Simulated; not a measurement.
# Pb2Pd2O4, r2SCAN: a self-consistent calculation at fixed positions

Program: an electronic-structure code (development build), plane waves with its own PAW datasets. The cell matches entry 2002191 of the Crystallography Open Database, at 0.984 times its volume per atom.

## Input

Lengths are in Å, energies in eV and positions fractional. Keys for the starting density, mixing and convergence are left out.

```yaml
crystal:
  lattice:
    - [-4.70447122, 2.71675754, 2.31742451]
    - [4.70447122, -2.71675754, 2.31742451]
    - [4.70447122, 2.71675754, -2.31742451]
  atoms:
    - { symbol: Pb, position: [0.0247, 0.7747, 0.25] }
    - { symbol: Pb, position: [0.9753, 0.2253, 0.75] }
    - { symbol: Pd, position: [0.5, 0.5, 0.5] }
    - { symbol: Pd, position: [0.5, 0.0, 0.0] }
    - { symbol: O, position: [0.0, 0.354, 0.354] }
    - { symbol: O, position: [0.5, 0.646, 0.146] }
    - { symbol: O, position: [0.0, 0.646, 0.646] }
    - { symbol: O, position: [0.5, 0.354, 0.854] }
kpoints:
  mp_grid: { grid: [5, 4, 4], shift: [0.5, 0.5, 0.0] }
magnetization:
  spin_polarized: false
scf:
  occupations: { method: fermi_dirac }
  lower_state_search: "off"
hamiltonian:
  pseudopotentials: { kind: paw }
  xc: r2scan
basis:
  ecutwfc: 500
```

## Result

- Free energy: -40084.5477 eV per cell, -5010.5685 eV per atom (its zero depends on the PAW datasets)
- Energy extrapolated to zero smearing: -40084.5420 eV per cell
- Valence electrons: 88
- k-points at the start of the run: 40
- Spin: not polarised

Electrons near each atom are the smooth valence density's integral over a sphere (radii in Å: Pb 1.40, Pd 1.40, O 0.95). The spheres may overlap, only waves up to 11 Å⁻¹ are summed, and the values aren't ionic charges.

| Atom | Electrons |
|---|---|
| Pb 1 | 12.00 |
| Pb 2 | 12.00 |
| Pd 3 | 17.54 |
| Pd 4 | 17.54 |
| O 5 | 5.69 |
| O 6 | 5.69 |
| O 7 | 5.69 |
| O 8 | 5.69 |

Long-wave Fourier components of the smooth valence density, as the integral over the cell of the density times exp(-iG·r), in electrons:

| h k l | d, Å | Re | Im |
|---|---|---|---|
| 1 -1 -1 | 4.705 | -14.4 | 0.00 |
| 0 1 0 | 4.158 | -9.39 | 0.00 |
| 1 0 -1 | 4.158 | -9.39 | 0.00 |
| 0 1 -1 | 3.526 | 8.78 | 0.00 |
| 1 0 0 | 3.526 | -8.78 | 0.00 |
| 0 1 1 | 2.822 | 35.9 | 0.00 |
| 1 0 -2 | 2.822 | -35.9 | 0.00 |
| 1 -2 0 | 2.822 | -35.9 | 0.00 |
| 2 -1 -1 | 2.822 | 35.9 | 0.00 |
| 1 -1 1 | 2.717 | -18.2 | 0.00 |
| 1 -2 -1 | 2.598 | 16.7 | 0.00 |
| 2 -1 -2 | 2.598 | 16.7 | 0.00 |
| 0 0 2 | 2.353 | 3.51 | 0.00 |
| 2 -2 0 | 2.353 | 3.51 | 0.00 |

This state isn't known to be the ground state.
